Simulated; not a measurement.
# Pd10Be6, a composed functional: a self-consistent calculation at fixed positions

Program: an electronic-structure code (development build), plane waves with its own PAW datasets. The cell is a known structure type with other elements put in, at an estimated volume. It was generated, and needn't be a real material.

## Input

Lengths are in Å, energies in eV and positions fractional. Keys for the starting density, mixing and convergence are left out.

```yaml
crystal:
  lattice:
    - [9.430305, 0.0, 0.0]
    - [0.0, 4.792169, 0.0]
    - [0.0, 0.0, 3.627501]
  atoms:
    - { symbol: Pd, position: [0.23, 0.09, 0.0] }
    - { symbol: Pd, position: [0.77, 0.91, 0.0] }
    - { symbol: Pd, position: [0.73, 0.41, 0.0] }
    - { symbol: Pd, position: [0.27, 0.59, 0.0] }
    - { symbol: Be, position: [0.15, 0.34, 0.5] }
    - { symbol: Be, position: [0.85, 0.66, 0.5] }
    - { symbol: Be, position: [0.65, 0.16, 0.5] }
    - { symbol: Be, position: [0.35, 0.84, 0.5] }
    - { symbol: Pd, position: [0.0, 0.5, 0.0] }
    - { symbol: Pd, position: [0.5, 0.0, 0.0] }
    - { symbol: Pd, position: [0.39, 0.32, 0.5] }
    - { symbol: Pd, position: [0.61, 0.68, 0.5] }
    - { symbol: Pd, position: [0.89, 0.18, 0.5] }
    - { symbol: Pd, position: [0.11, 0.82, 0.5] }
    - { symbol: Be, position: [0.0, 0.0, 0.0] }
    - { symbol: Be, position: [0.5, 0.5, 0.0] }
kpoints:
  mp_grid: { grid: [2, 4, 5], shift: [0.5, 0.5, 0.0] }
magnetization:
  spin_polarized: false
scf:
  occupations: { method: fermi_dirac }
  lower_state_search: "off"
hamiltonian:
  pseudopotentials: { kind: paw }
  xc: { exchange: pbe, correlation: lda }
basis:
  ecutwfc: 420
```

## Result

- Free energy: -70817.2648 eV per cell, -4426.0790 eV per atom (its zero depends on the PAW datasets)
- Energy extrapolated to zero smearing: -70817.1645 eV per cell
- Valence electrons: 192
- k-points at the start of the run: 6
- Spin: not polarised

Electrons near each atom are the smooth valence density's integral over a sphere (radii in Å: Pd 1.40, Be 1.31). The spheres may overlap, only waves up to 11 Å⁻¹ are summed, and the values aren't ionic charges.

| Atom | Electrons |
|---|---|
| Pd 1 | 18.15 |
| Pd 2 | 18.15 |
| Pd 3 | 18.15 |
| Pd 4 | 18.15 |
| Be 5 | 2.58 |
| Be 6 | 2.58 |
| Be 7 | 2.58 |
| Be 8 | 2.58 |
| Pd 9 | 17.86 |
| Pd 10 | 17.86 |
| Pd 11 | 18.02 |
| Pd 12 | 18.02 |
| Pd 13 | 18.02 |
| Pd 14 | 18.02 |
| Be 15 | 2.94 |
| Be 16 | 2.94 |

Long-wave Fourier components of the smooth valence density, as its integral over the cell times exp(-iG·r), in electrons:

| h k l | d, Å | Re | Im |
|---|---|---|---|
| 2 0 0 | 4.715 | -15.8 | 0.00 |
| 1 1 0 | 4.272 | -2.91 | 0.00 |
| 1 -1 0 | 4.272 | -2.91 | 0.00 |
| 0 0 1 | 3.627 | 24.9 | 0.00 |
| 2 1 0 | 3.361 | 35.8 | 0.00 |
| 2 -1 0 | 3.361 | -35.8 | 0.00 |
| 2 0 1 | 2.875 | -27.8 | 0.00 |
| 2 0 -1 | 2.875 | -27.8 | 0.00 |
| 1 1 1 | 2.765 | -29.9 | 0.00 |
| 1 1 -1 | 2.765 | -29.9 | 0.00 |
| 1 -1 1 | 2.765 | -29.9 | 0.00 |
| 1 -1 -1 | 2.765 | -29.9 | 0.00 |
| 3 1 0 | 2.628 | -40.7 | 0.00 |
| 3 -1 0 | 2.628 | -40.7 | 0.00 |

This state isn't known to be the ground state.
